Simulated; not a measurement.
# W3Cs9F18, PBE: a self-consistent calculation at fixed positions

Program: an electronic-structure code (development build), plane waves with its own PAW datasets. The cell is a slab in vacuum. It was generated, and needn't be a real material.

## Input

Lengths are in Å, energies in eV and positions fractional. Keys for the starting density, mixing and convergence are left out.

```yaml
crystal:
  lattice:
    - [6.54572, 0.0, 0.0]
    - [-3.399653, -5.768928, 0.0]
    - [0.0, 0.0, 23.153206]
  atoms:
    - { symbol: W, position: [0.671431, 0.35275, 0.203306] }
    - { symbol: W, position: [0.308103, 0.6251, 0.437207] }
    - { symbol: W, position: [0.944604, 0.985791, 0.667048] }
    - { symbol: Cs, position: [0.995486, 0.969231, 0.146463] }
    - { symbol: Cs, position: [0.631877, 0.305191, 0.376703] }
    - { symbol: Cs, position: [0.247706, 0.673517, 0.615282] }
    - { symbol: Cs, position: [0.697519, 0.318615, 0.028793] }
    - { symbol: Cs, position: [0.331863, 0.658058, 0.262254] }
    - { symbol: Cs, position: [0.975469, 0.977015, 0.49287] }
    - { symbol: Cs, position: [0.339807, 0.605298, 0.082556] }
    - { symbol: Cs, position: [0.003383, 0.981369, 0.322044] }
    - { symbol: Cs, position: [0.643279, 0.313191, 0.551291] }
    - { symbol: F, position: [0.183418, 0.849713, 0.028253] }
    - { symbol: F, position: [0.824365, 0.198448, 0.253679] }
    - { symbol: F, position: [0.449496, 0.482341, 0.476274] }
    - { symbol: F, position: [0.751681, 0.819354, 0.019015] }
    - { symbol: F, position: [0.413356, 0.203047, 0.251787] }
    - { symbol: F, position: [0.052799, 0.506981, 0.475953] }
    - { symbol: F, position: [0.563271, 0.443155, 0.148072] }
    - { symbol: F, position: [0.169554, 0.75154, 0.385491] }
    - { symbol: F, position: [0.816973, 0.119305, 0.616955] }
    - { symbol: F, position: [0.912017, 0.411216, 0.160289] }
    - { symbol: F, position: [0.592086, 0.756234, 0.389045] }
    - { symbol: F, position: [0.248892, 0.139779, 0.627785] }
    - { symbol: F, position: [0.164344, 0.209021, 0.017436] }
    - { symbol: F, position: [0.820316, 0.56484, 0.256125] }
    - { symbol: F, position: [0.438341, 0.919207, 0.47927] }
    - { symbol: F, position: [0.50488, 0.018527, 0.162534] }
    - { symbol: F, position: [0.212107, 0.340092, 0.385267] }
    - { symbol: F, position: [0.81275, 0.697918, 0.619268] }
kpoints:
  mp_grid: { grid: [3, 3, 1], shift: [0.5, 0.5, 0.0] }
magnetization:
  spin_polarized: false
scf:
  occupations: { method: fermi_dirac }
  lower_state_search: "off"
hamiltonian:
  pseudopotentials: { kind: paw }
  xc: pbe
basis:
  ecutwfc: 420
```

## Result

- Free energy: -96746.7634 eV per cell, -3224.8921 eV per atom (its zero depends on the PAW datasets)
- Energy extrapolated to zero smearing: -96746.1529 eV per cell
- Valence electrons: 249
- k-points at the start of the run: 5
- Spin: not polarised

Electrons near each atom are the smooth valence density's integral over a sphere (radii in Å: W 1.40, Cs 1.40, F 0.96). The spheres may overlap, only waves up to 11 Å⁻¹ are summed, and the values aren't ionic charges.

| Atom | Electrons |
|---|---|
| W 1 | 14.63 |
| W 2 | 14.00 |
| W 3 | 12.61 |
| Cs 4 | 6.68 |
| Cs 5 | 6.71 |
| Cs 6 | 6.69 |
| Cs 7 | 6.68 |
| Cs 8 | 6.69 |
| Cs 9 | 6.69 |
| Cs 10 | 6.74 |
| Cs 11 | 6.77 |
| Cs 12 | 6.76 |
| F 13 | 6.59 |
| F 14 | 6.72 |
| F 15 | 6.81 |
| F 16 | 6.58 |
| F 17 | 6.81 |
| F 18 | 6.93 |
| F 19 | 6.91 |
| F 20 | 6.77 |
| F 21 | 6.76 |
| F 22 | 6.88 |
| F 23 | 6.76 |
| F 24 | 6.73 |
| F 25 | 6.57 |
| F 26 | 6.89 |
| F 27 | 6.75 |
| F 28 | 6.69 |
| F 29 | 6.74 |
| F 30 | 6.72 |

Long-wave Fourier components of the smooth valence density, as its integral over the cell times exp(-iG·r), in electrons:

| h k l | d, Å | Re | Im |
|---|---|---|---|
| 0 0 1 | 23.153 | -48.0 | -77.3 |
| 0 0 2 | 11.577 | 19.6 | -41.3 |
| 0 0 3 | 7.718 | 11.0 | -5.14 |
| 0 0 4 | 5.788 | -3.55 | 26.8 |
| 0 1 0 | 5.769 | -5.32 | -4.15 |
| 1 -1 0 | 5.747 | 2.34 | -5.09 |
| 1 0 0 | 5.639 | 1.18 | 2.31 |
| 0 1 1 | 5.598 | -7.00 | 13.8 |
| 0 1 -1 | 5.598 | 15.4 | -39.1 |
| 1 -1 1 | 5.577 | -10.7 | 3.17 |
| 1 -1 -1 | 5.577 | 12.5 | -39.0 |
| 1 0 1 | 5.479 | 2.06 | 35.8 |
| 1 0 -1 | 5.479 | -4.41 | -6.51 |
| 0 1 2 | 5.163 | -20.6 | 6.31 |

This state isn't known to be the ground state.
